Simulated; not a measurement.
# Mn4Co4Si3Se, r2SCAN: a self-consistent calculation at fixed positions

Program: an electronic-structure code (development build), plane waves with its own PAW datasets. The cell is a crystal's, with a point defect. It was generated, and needn't be a real material.

## Input

Lengths are in Å, energies in eV and positions fractional. Keys for the starting density, mixing and convergence are left out.

```yaml
crystal:
  lattice:
    - [5.981606, -0.023855, 0.060401]
    - [-0.015131, 3.903567, -0.072995]
    - [0.071134, -0.135528, 6.907505]
  atoms:
    - { symbol: Mn, position: [0.010288, 0.264296, 0.183025] }
    - { symbol: Mn, position: [0.48673, 0.71924, 0.683719] }
    - { symbol: Mn, position: [0.496357, 0.275806, 0.321341] }
    - { symbol: Mn, position: [0.974666, 0.750127, 0.832825] }
    - { symbol: Co, position: [0.163565, 0.236962, 0.549392] }
    - { symbol: Co, position: [0.357689, 0.772141, 0.056634] }
    - { symbol: Co, position: [0.633479, 0.230528, 0.940556] }
    - { symbol: Co, position: [0.863205, 0.760095, 0.438089] }
    - { symbol: Si, position: [0.756368, 0.273112, 0.604299] }
    - { symbol: Si, position: [0.743621, 0.770519, 0.108747] }
    - { symbol: Se, position: [0.246933, 0.241268, 0.880698] }
    - { symbol: Si, position: [0.250352, 0.725806, 0.388512] }
kpoints:
  mp_grid: { grid: [3, 5, 3], shift: [0.5, 0.5, 0.0] }
magnetization:
  spin_polarized: false
scf:
  occupations: { method: fermi_dirac }
  lower_state_search: "off"
hamiltonian:
  pseudopotentials: { kind: paw }
  xc: r2scan
basis:
  ecutwfc: 500
```

## Result

- Free energy: -43533.6335 eV per cell, -3627.8028 eV per atom (its zero depends on the PAW datasets)
- Energy extrapolated to zero smearing: -43533.3361 eV per cell
- Valence electrons: 156
- k-points at the start of the run: 23
- Spin: not polarised

Electrons near each atom are the smooth valence density's integral over a sphere (radii in Å: Mn 1.40, Co 1.39, Si 1.40, Se 1.40). The spheres may overlap, only waves up to 11 Å⁻¹ are summed, and the values aren't ionic charges.

| Atom | Electrons |
|---|---|
| Mn 1 | 14.36 |
| Mn 2 | 14.38 |
| Mn 3 | 14.46 |
| Mn 4 | 14.41 |
| Co 5 | 17.01 |
| Co 6 | 16.98 |
| Co 7 | 16.96 |
| Co 8 | 16.93 |
| Si 9 | 3.62 |
| Si 10 | 3.72 |
| Se 11 | 15.44 |
| Si 12 | 3.84 |

Long-wave Fourier components of the smooth valence density, as its integral over the cell times exp(-iG·r), in electrons:

| h k l | d, Å | Re | Im |
|---|---|---|---|
| 0 0 1 | 6.903 | 9.00 | 6.47 |
| 1 0 0 | 5.981 | -1.85 | -13.5 |
| 1 0 1 | 4.566 | -6.34 | -7.77 |
| 1 0 -1 | 4.476 | -17.9 | -3.28 |
| 0 1 0 | 3.901 | 0.81 | -10.5 |
| 0 1 -1 | 3.453 | 14.3 | -6.47 |
| 0 0 2 | 3.451 | 14.8 | 14.0 |
| 0 1 1 | 3.342 | -6.79 | -4.67 |
| 1 -1 0 | 3.279 | 15.0 | -2.75 |
| 1 1 0 | 3.257 | -11.4 | 1.40 |
| 1 0 2 | 3.016 | -13.9 | -0.32 |
| 1 -1 1 | 3.012 | -29.5 | 7.67 |
| 2 0 0 | 2.990 | 15.1 | 4.86 |
| 1 1 -1 | 2.969 | 20.3 | 4.22 |

This state isn't known to be the ground state.
